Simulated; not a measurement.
# TlYb3, r2SCAN: a self-consistent calculation at fixed positions

Program: an electronic-structure code (development build), plane waves with its own PAW datasets. The cell is a known structure type with other elements put in, then strained and with its atoms displaced. It was generated, and needn't be a real material.

## Input

Lengths are in Å, energies in eV and positions fractional. Keys for the starting density, mixing and convergence are left out.

```yaml
crystal:
  lattice:
    - [4.880939, 0.007941, 0.004391]
    - [0.007941, 4.872696, 0.031046]
    - [0.004391, 0.031046, 4.955409]
  atoms:
    - { symbol: Tl, position: [0.007946, 0.997962, 0.035259] }
    - { symbol: Yb, position: [0.019014, 0.498177, 0.505799] }
    - { symbol: Yb, position: [0.504879, 0.008155, 0.514708] }
    - { symbol: Yb, position: [0.522989, 0.493099, 0.991855] }
kpoints:
  mp_grid: { grid: [4, 4, 4], shift: [0.5, 0.5, 0.0] }
magnetization:
  spin_polarized: false
scf:
  occupations: { method: fermi_dirac }
  lower_state_search: standard
hamiltonian:
  pseudopotentials: { kind: paw }
  xc: r2scan
basis:
  ecutwfc: 500
```

## Result

- Free energy: -52877.2964 eV per cell, -13219.3241 eV per atom (its zero depends on the PAW datasets)
- Energy extrapolated to zero smearing: -52877.1230 eV per cell
- Valence electrons: 85
- k-points at the start of the run: 32
- Spin: not polarised

Electrons near each atom are the smooth valence density's integral over a sphere (radii in Å: Tl 1.40, Yb 1.40). The spheres may overlap, only waves up to 11 Å⁻¹ are summed, and the values aren't ionic charges.

| Atom | Electrons |
|---|---|
| Tl 1 | 11.39 |
| Yb 2 | 22.02 |
| Yb 3 | 22.02 |
| Yb 4 | 22.01 |

Long-wave Fourier components of the smooth valence density, as its integral over the cell times exp(-iG·r), in electrons:

| h k l | d, Å | Re | Im |
|---|---|---|---|
| 0 0 1 | 4.955 | -10.3 | 1.42 |
| 1 0 0 | 4.881 | -10.1 | 0.62 |
| 0 1 0 | 4.872 | -10.2 | -2.02 |
| 0 1 1 | 3.496 | -9.54 | -1.26 |
| 1 0 1 | 3.480 | -9.76 | 0.05 |
| 1 0 -1 | 3.474 | -9.37 | 7.38 |
| 1 1 0 | 3.454 | -9.57 | 1.27 |
| 0 1 -1 | 3.452 | -9.83 | 2.13 |
| 1 -1 0 | 3.443 | -9.81 | -1.86 |
| 1 1 1 | 2.847 | 53.5 | -7.49 |
| 1 -1 -1 | 2.837 | 53.3 | -2.44 |
| 1 1 -1 | 2.820 | 53.4 | -2.18 |
| 1 -1 1 | 2.817 | 53.0 | -7.70 |
| 0 0 2 | 2.478 | 48.1 | -4.55 |

This state isn't known to be the ground state.
